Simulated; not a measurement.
# ErPt3, PBE: a self-consistent calculation at fixed positions

Program: an electronic-structure code (development build), plane waves with its own PAW datasets. The cell is strained, with displaced atoms. It was generated, and needn't be a real material.

## Input

Lengths are in Å, energies in eV and positions fractional. Keys for the starting density, mixing and convergence are left out.

```yaml
crystal:
  lattice:
    - [3.939327, 0.021166, -0.025421]
    - [0.021166, 3.984681, -0.004712]
    - [-0.025421, -0.004712, 3.99433]
  atoms:
    - { symbol: Er, position: [0.97948, 0.955876, 0.962582] }
    - { symbol: Pt, position: [0.952479, 0.47758, 0.510267] }
    - { symbol: Pt, position: [0.429726, 0.033205, 0.528439] }
    - { symbol: Pt, position: [0.435144, 0.4962, 0.035591] }
kpoints:
  mp_grid: { grid: [5, 5, 5], shift: [0.0, 0.0, 0.5] }
magnetization:
  spin_polarized: false
scf:
  occupations: { method: cold, width: 0.0145 }
  lower_state_search: "off"
hamiltonian:
  pseudopotentials: { kind: paw }
  xc: pbe
basis:
  ecutwfc: 420
```

## Result

- Free energy: -49656.4424 eV per cell, -12414.1106 eV per atom (its zero depends on the PAW datasets)
- Energy extrapolated to zero smearing: -49656.4425 eV per cell
- Valence electrons: 76
- k-points at the start of the run: 63
- Spin: not polarised

Electrons near each atom are the smooth valence density's integral over a sphere (radii in Å: Er 1.40, Pt 1.40). The spheres may overlap, only waves up to 11 Å⁻¹ are summed, and the values aren't ionic charges.

| Atom | Electrons |
|---|---|
| Er 1 | 20.60 |
| Pt 2 | 17.24 |
| Pt 3 | 17.26 |
| Pt 4 | 17.21 |

Long-wave Fourier components of the smooth valence density, as its integral over the cell times exp(-iG·r), in electrons:

| h k l | d, Å | Re | Im |
|---|---|---|---|
| 0 0 1 | 3.994 | 3.11 | 4.28 |
| 0 1 0 | 3.985 | 2.85 | -0.28 |
| 1 0 0 | 3.939 | 5.30 | -4.88 |
| 0 1 -1 | 2.824 | 3.79 | 0.46 |
| 1 0 -1 | 2.823 | 4.36 | -5.23 |
| 0 1 1 | 2.818 | 2.85 | 13.5 |
| 1 1 0 | 2.816 | 2.89 | 3.05 |
| 1 0 1 | 2.787 | 2.91 | 3.35 |
| 1 -1 0 | 2.786 | 5.00 | -5.98 |
| 1 1 -1 | 2.313 | 32.3 | 14.0 |
| 1 -1 -1 | 2.293 | 30.4 | 7.73 |
| 1 1 1 | 2.290 | 32.3 | 12.0 |
| 1 -1 1 | 2.277 | 34.1 | 6.55 |
| 0 0 2 | 1.997 | 27.0 | -1.24 |

This state isn't known to be the ground state.
